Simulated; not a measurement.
# RuNaO2, a composed functional: a self-consistent calculation at fixed positions

Program: an electronic-structure code (development build), plane waves with its own PAW datasets. The cell is strained, with displaced atoms. It was generated, and needn't be a real material.

## Input

Lengths are in Å, energies in eV and positions fractional. Keys for the starting density, mixing and convergence are left out.

```yaml
crystal:
  lattice:
    - [1.531282, 2.654411, 0.067152]
    - [-1.500074, 2.636393, 0.030507]
    - [0.056341, -1.660902, 5.46449]
  atoms:
    - { symbol: Ru, position: [0.49755, 0.526473, 0.515879] }
    - { symbol: Na, position: [0.968311, 0.010281, 0.985483] }
    - { symbol: O, position: [0.207216, 0.23018, 0.70868] }
    - { symbol: O, position: [0.775073, 0.746375, 0.284785] }
kpoints:
  mp_grid: { grid: [7, 7, 4], shift: [0.5, 0.0, 0.0] }
magnetization:
  spin_polarized: false
scf:
  occupations: { method: fermi_dirac, width: 0.0148 }
  lower_state_search: "off"
hamiltonian:
  pseudopotentials: { kind: paw }
  xc:
    exchange: { pbe: { weight: 1.0, kappa: 0.522, mu: 0.1818 } }
    correlation: pbe
basis:
  ecutwfc: 420
```

## Result

- Free energy: -8451.9523 eV per cell, -2112.9881 eV per atom (its zero depends on the PAW datasets)
- Energy extrapolated to zero smearing: -8451.9495 eV per cell
- Valence electrons: 37
- k-points at the start of the run: 99
- Spin: not polarised

Electrons near each atom are the smooth valence density's integral over a sphere (radii in Å: Ru 1.40, Na 1.40, O 0.95). The spheres may overlap, only waves up to 11 Å⁻¹ are summed, and the values aren't ionic charges.

| Atom | Electrons |
|---|---|
| Ru 1 | 15.37 |
| Na 2 | 8.54 |
| O 3 | 5.72 |
| O 4 | 5.61 |

Long-wave Fourier components of the smooth valence density, as the integral over the cell of the density times exp(-iG·r), in electrons:

| h k l | d, Å | Re | Im |
|---|---|---|---|
| 0 0 1 | 5.493 | -8.05 | 1.98 |
| 0 0 2 | 2.747 | 7.42 | -0.90 |
| 1 0 0 | 2.625 | -0.53 | 1.21 |
| 1 1 -1 | 2.596 | -2.26 | 0.66 |
| 0 1 0 | 2.583 | -1.54 | 0.98 |
| 1 1 0 | 2.545 | 6.63 | -1.39 |
| 0 1 -1 | 2.496 | 6.41 | -1.89 |
| 1 0 -1 | 2.488 | 6.27 | 1.31 |
| 1 0 1 | 2.265 | 18.8 | 1.53 |
| 0 1 1 | 2.207 | 18.7 | -1.04 |
| 1 1 -2 | 2.189 | 18.8 | 0.65 |
| 1 1 1 | 2.100 | 2.25 | 3.25 |
| 0 1 -2 | 2.052 | 1.68 | -1.43 |
| 1 0 -2 | 2.023 | 1.07 | -1.15 |

This state isn't known to be the ground state.
